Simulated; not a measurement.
# Si, PBE: a self-consistent calculation at fixed positions

Program: an electronic-structure code (development build), plane waves with its own PAW datasets. The system is an isolated atom, molecule or cluster in a periodic box.

## Input

Lengths are in Å, energies in eV and positions fractional. Keys for the starting density, mixing and convergence are left out.

```yaml
crystal:
  lattice:
    - [9.457297, 0.0, 0.0]
    - [0.0, 6.591648, 0.0]
    - [0.0, 0.0, 7.657508]
  atoms:
    - { symbol: Si, position: [0.331118, 0.936777, 0.728696] }
kpoints:
  mp_grid: { grid: [1, 1, 1], shift: [0.0, 0.0, 0.0] }
magnetization:
  spin_polarized: false
scf:
  occupations: { method: fermi_dirac }
  lower_state_search: "off"
hamiltonian:
  pseudopotentials: { kind: paw }
  xc: pbe
basis:
  ecutwfc: 420
```

## Result

- Free energy: -630.7316 eV per cell, -630.7316 eV per atom (its zero depends on the PAW datasets)
- Energy extrapolated to zero smearing: -630.5418 eV per cell
- Valence electrons: 4
- k-points at the start of the run: 1
- Spin: not polarised

Electrons near each atom are the smooth valence density's integral over a sphere (radii in Å: Si 1.40). The spheres may overlap, only waves up to 11 Å⁻¹ are summed, and the values aren't ionic charges.

| Atom | Electrons |
|---|---|
| Si 1 | 2.55 |

Long-wave Fourier components of the smooth valence density, as its integral over the cell times exp(-iG·r), in electrons:

| h k l | d, Å | Re | Im |
|---|---|---|---|
| 1 0 0 | 9.457 | -1.67 | -2.99 |
| 0 0 1 | 7.657 | -0.42 | 3.16 |
| 0 1 0 | 6.592 | 2.76 | 1.16 |
| 1 0 1 | 5.951 | 2.55 | -1.01 |
| 1 0 -1 | 5.951 | -2.19 | 1.64 |
| 1 1 0 | 5.408 | -0.29 | -2.56 |
| 1 -1 0 | 5.408 | -2.03 | -1.59 |
| 0 1 1 | 4.996 | -1.22 | 2.07 |
| 0 1 -1 | 4.996 | 0.62 | -2.32 |
| 2 0 0 | 4.729 | -1.15 | 1.86 |
| 1 1 1 | 4.417 | 2.08 | 0.04 |
| 1 1 -1 | 4.417 | -2.02 | 0.51 |
| 1 -1 1 | 4.417 | 1.49 | -1.45 |
| 1 -1 -1 | 4.417 | -1.05 | 1.79 |

This state isn't known to be the ground state.
